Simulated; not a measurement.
# Au2Al2Br8, revPBE: a self-consistent calculation at fixed positions

Program: an electronic-structure code (development build), plane waves with its own PAW datasets. The cell is a known structure type with other elements put in, then strained and with its atoms displaced. It was generated, and needn't be a real material.

## Input

Lengths are in Å, energies in eV and positions fractional. Keys for the starting density, mixing and convergence are left out.

```yaml
crystal:
  lattice:
    - [5.703399, 0.001644, 0.003019]
    - [0.001644, 5.718737, 0.010113]
    - [0.005586, 0.018709, 10.572639]
  atoms:
    - { symbol: Au, position: [0.522367, 0.481004, 0.500699] }
    - { symbol: Au, position: [0.553677, 0.511232, 0.974687] }
    - { symbol: Al, position: [0.490911, 0.014588, 0.24143] }
    - { symbol: Al, position: [0.025468, 0.50518, 0.752505] }
    - { symbol: Br, position: [0.71924, 0.253512, 0.384471] }
    - { symbol: Br, position: [0.218547, 0.267773, 0.614468] }
    - { symbol: Br, position: [0.282006, 0.790003, 0.369761] }
    - { symbol: Br, position: [0.779122, 0.741745, 0.623152] }
    - { symbol: Br, position: [0.751784, 0.776349, 0.126159] }
    - { symbol: Br, position: [0.213488, 0.718702, 0.882901] }
    - { symbol: Br, position: [0.259773, 0.249535, 0.121568] }
    - { symbol: Br, position: [0.792465, 0.268549, 0.884465] }
kpoints:
  mp_grid: { grid: [3, 3, 2], shift: [0.5, 0.0, 0.5] }
magnetization:
  spin_polarized: false
scf:
  occupations: { method: fermi_dirac }
  lower_state_search: "off"
hamiltonian:
  pseudopotentials: { kind: paw }
  xc: revpbe
basis:
  ecutwfc: 420
```

## Result

- Free energy: -49704.0222 eV per cell, -4142.0018 eV per atom (its zero depends on the PAW datasets)
- Energy extrapolated to zero smearing: -49704.0222 eV per cell
- Valence electrons: 100
- k-points at the start of the run: 9
- Spin: not polarised

Electrons near each atom are the smooth valence density's integral over a sphere (radii in Å: Au 1.40, Al 1.40, Br 1.40). The spheres may overlap, only waves up to 11 Å⁻¹ are summed, and the values aren't ionic charges.

| Atom | Electrons |
|---|---|
| Au 1 | 18.32 |
| Au 2 | 18.20 |
| Al 3 | 2.49 |
| Al 4 | 2.63 |
| Br 5 | 6.64 |
| Br 6 | 6.28 |
| Br 7 | 6.24 |
| Br 8 | 6.23 |
| Br 9 | 6.22 |
| Br 10 | 6.33 |
| Br 11 | 6.19 |
| Br 12 | 6.54 |

Long-wave Fourier components of the smooth valence density, as its integral over the cell times exp(-iG·r), in electrons:

| h k l | d, Å | Re | Im |
|---|---|---|---|
| 0 0 1 | 10.573 | 0.01 | 2.24 |
| 0 1 0 | 5.719 | -33.1 | -1.22 |
| 1 0 0 | 5.703 | -29.4 | 7.38 |
| 0 0 2 | 5.286 | 30.3 | 4.72 |
| 0 1 1 | 5.037 | -0.88 | -5.35 |
| 0 1 -1 | 5.023 | -0.28 | 12.0 |
| 1 0 1 | 5.022 | 1.44 | 7.77 |
| 1 0 -1 | 5.017 | 3.64 | -2.42 |
| 1 1 0 | 4.040 | 24.3 | -5.55 |
| 1 -1 0 | 4.037 | 25.5 | -7.50 |
| 0 1 2 | 3.889 | -27.7 | -7.04 |
| 1 0 2 | 3.879 | -27.4 | 1.93 |
| 0 1 -2 | 3.875 | -27.1 | 2.54 |
| 1 0 -2 | 3.875 | -24.8 | 11.6 |

This state isn't known to be the ground state.
